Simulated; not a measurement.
# Y2Cd6, a composed functional: a self-consistent calculation at fixed positions

Program: an electronic-structure code (development build), plane waves with its own PAW datasets. The cell is a known structure type with other elements put in, then strained and with its atoms displaced. It was generated, and needn't be a real material.

## Input

Lengths are in Å, energies in eV and positions fractional. Keys for the starting density, mixing and convergence are left out.

```yaml
crystal:
  lattice:
    - [6.350645, 0.004402, 0.017423]
    - [-3.17151, 5.577372, 0.02061]
    - [0.013031, 0.025323, 4.859113]
  atoms:
    - { symbol: "Y", position: [0.314074, 0.63921, 0.238786] }
    - { symbol: "Y", position: [0.662101, 0.344652, 0.781586] }
    - { symbol: Cd, position: [0.816598, 0.659909, 0.226154] }
    - { symbol: Cd, position: [0.174668, 0.839791, 0.7702] }
    - { symbol: Cd, position: [0.345116, 0.182374, 0.262834] }
    - { symbol: Cd, position: [0.17841, 0.332924, 0.764103] }
    - { symbol: Cd, position: [0.821392, 0.152482, 0.24181] }
    - { symbol: Cd, position: [0.639446, 0.815844, 0.766941] }
kpoints:
  mp_grid: { grid: [3, 3, 4], shift: [0.0, 0.0, 0.5] }
magnetization:
  spin_polarized: false
scf:
  occupations: { method: fermi_dirac }
  lower_state_search: "off"
hamiltonian:
  pseudopotentials: { kind: paw }
  xc: { exchange: pbe, correlation: pbe }
basis:
  ecutwfc: 420
```

## Result

- Free energy: -57225.6245 eV per cell, -7153.2031 eV per atom (its zero depends on the PAW datasets)
- Energy extrapolated to zero smearing: -57225.5829 eV per cell
- Valence electrons: 142
- k-points at the start of the run: 18
- Spin: not polarised

Electrons near each atom are the smooth valence density's integral over a sphere (radii in Å: Y 1.40, Cd 1.40). The spheres may overlap, only waves up to 11 Å⁻¹ are summed, and the values aren't ionic charges.

| Atom | Electrons |
|---|---|
| Y 1 | 8.99 |
| Y 2 | 8.99 |
| Cd 3 | 18.89 |
| Cd 4 | 18.84 |
| Cd 5 | 18.89 |
| Cd 6 | 18.89 |
| Cd 7 | 18.83 |
| Cd 8 | 18.88 |

Long-wave Fourier components of the smooth valence density, as the integral over the cell of the density times exp(-iG·r), in electrons:

| h k l | d, Å | Re | Im |
|---|---|---|---|
| 0 1 0 | 5.579 | 5.34 | -0.38 |
| 1 0 0 | 5.522 | 1.44 | -1.19 |
| 1 -1 0 | 5.516 | 11.7 | 0.62 |
| 0 0 1 | 4.859 | 9.65 | -0.17 |
| 0 1 1 | 3.683 | -18.1 | 3.89 |
| 1 0 1 | 3.666 | 20.4 | 1.59 |
| 1 -1 -1 | 3.647 | 13.6 | 0.82 |
| 0 1 -1 | 3.645 | 15.4 | 3.33 |
| 1 -1 1 | 3.645 | -13.7 | -0.87 |
| 1 0 -1 | 3.630 | -17.4 | 3.92 |
| 1 1 0 | 3.211 | -16.5 | -0.14 |
| 1 -2 0 | 3.208 | -17.2 | 2.59 |
| 2 -1 0 | 3.175 | -16.9 | -1.20 |
| 0 2 0 | 2.790 | -41.3 | -1.46 |

This state isn't known to be the ground state.
